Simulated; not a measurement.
# Sm2Se2, PBEsol: a self-consistent calculation at fixed positions

Program: an electronic-structure code (development build), plane waves with its own PAW datasets. The cell is a known structure type with other elements put in, at an estimated volume. It was generated, and needn't be a real material.

## Input

Lengths are in Å, energies in eV and positions fractional. Keys for the starting density, mixing and convergence are left out.

```yaml
crystal:
  lattice:
    - [6.11173244, 3.05586622, 3.05586622]
    - [3.05586622, 6.11173244, 3.05586622]
    - [3.05586622, 3.05586622, 6.11173244]
  atoms:
    - { symbol: Sm, position: [0.0, 0.0, 0.0], spin: 6.0 }
    - { symbol: Sm, position: [0.5, 0.5, 0.5], spin: 6.0 }
    - { symbol: Se, position: [0.25, 0.25, 0.25] }
    - { symbol: Se, position: [0.75, 0.75, 0.75] }
kpoints:
  mp_grid: { grid: [5, 5, 5], shift: [0.5, 0.5, 0.5] }
magnetization:
  spin_polarized: true
scf:
  occupations: { method: fermi_dirac, width: 0.0476 }
hamiltonian:
  pseudopotentials: { kind: paw }
  xc: pbesol
basis:
  ecutwfc: 420
```

## Result

- Free energy: -27146.0337 eV per cell, -6786.5084 eV per atom (its zero depends on the PAW datasets)
- Energy extrapolated to zero smearing: -27145.9517 eV per cell
- Valence electrons: 64
- k-points at the start of the run: 19
- Spin: collinear
- Total spin moment of the cell: about 11.8 μB

Electrons near each atom are the smooth valence density's integral over a sphere (radii in Å: Sm 1.40, Se 1.40). The spheres may overlap, only waves up to 11 Å⁻¹ are summed, and the values aren't ionic charges. The spin moments are the program's own, from other spheres that don't overlap.

| Atom | Electrons | Spin moment, μB |
|---|---|---|
| Sm 1 | 13.73 | 5.70 |
| Sm 2 | 13.73 | 5.70 |
| Se 3 | 15.07 | -0.07 |
| Se 4 | 15.07 | -0.07 |

Long-wave Fourier components of the smooth valence density, as its integral over the cell times exp(-iG·r), in electrons:

| h k l | d, Å | Re | Im |
|---|---|---|---|
| 1 0 1 | 3.529 | -3.96 | 0.00 |
| 2 2 2 | 3.529 | -3.96 | 0.00 |
| 0 1 1 | 3.529 | -3.96 | 0.00 |
| 1 1 0 | 3.529 | -3.96 | 0.00 |
| 2 1 1 | 3.056 | 40.0 | 0.00 |
| 1 1 2 | 3.056 | 40.0 | 0.00 |
| 1 2 1 | 3.056 | 40.0 | 0.00 |
| 3 2 3 | 2.161 | 28.6 | 0.00 |
| 0 1 -1 | 2.161 | 28.6 | 0.00 |
| 1 -1 0 | 2.161 | 28.6 | 0.00 |
| 1 0 -1 | 2.161 | 28.6 | 0.00 |
| 3 3 2 | 2.161 | 28.6 | 0.00 |
| 2 3 3 | 2.161 | 28.6 | 0.00 |
| 3 1 2 | 1.843 | -5.19 | 0.00 |

This state isn't known to be the ground state. An open f shell has many self-consistent states, and a run often ends in a higher one.
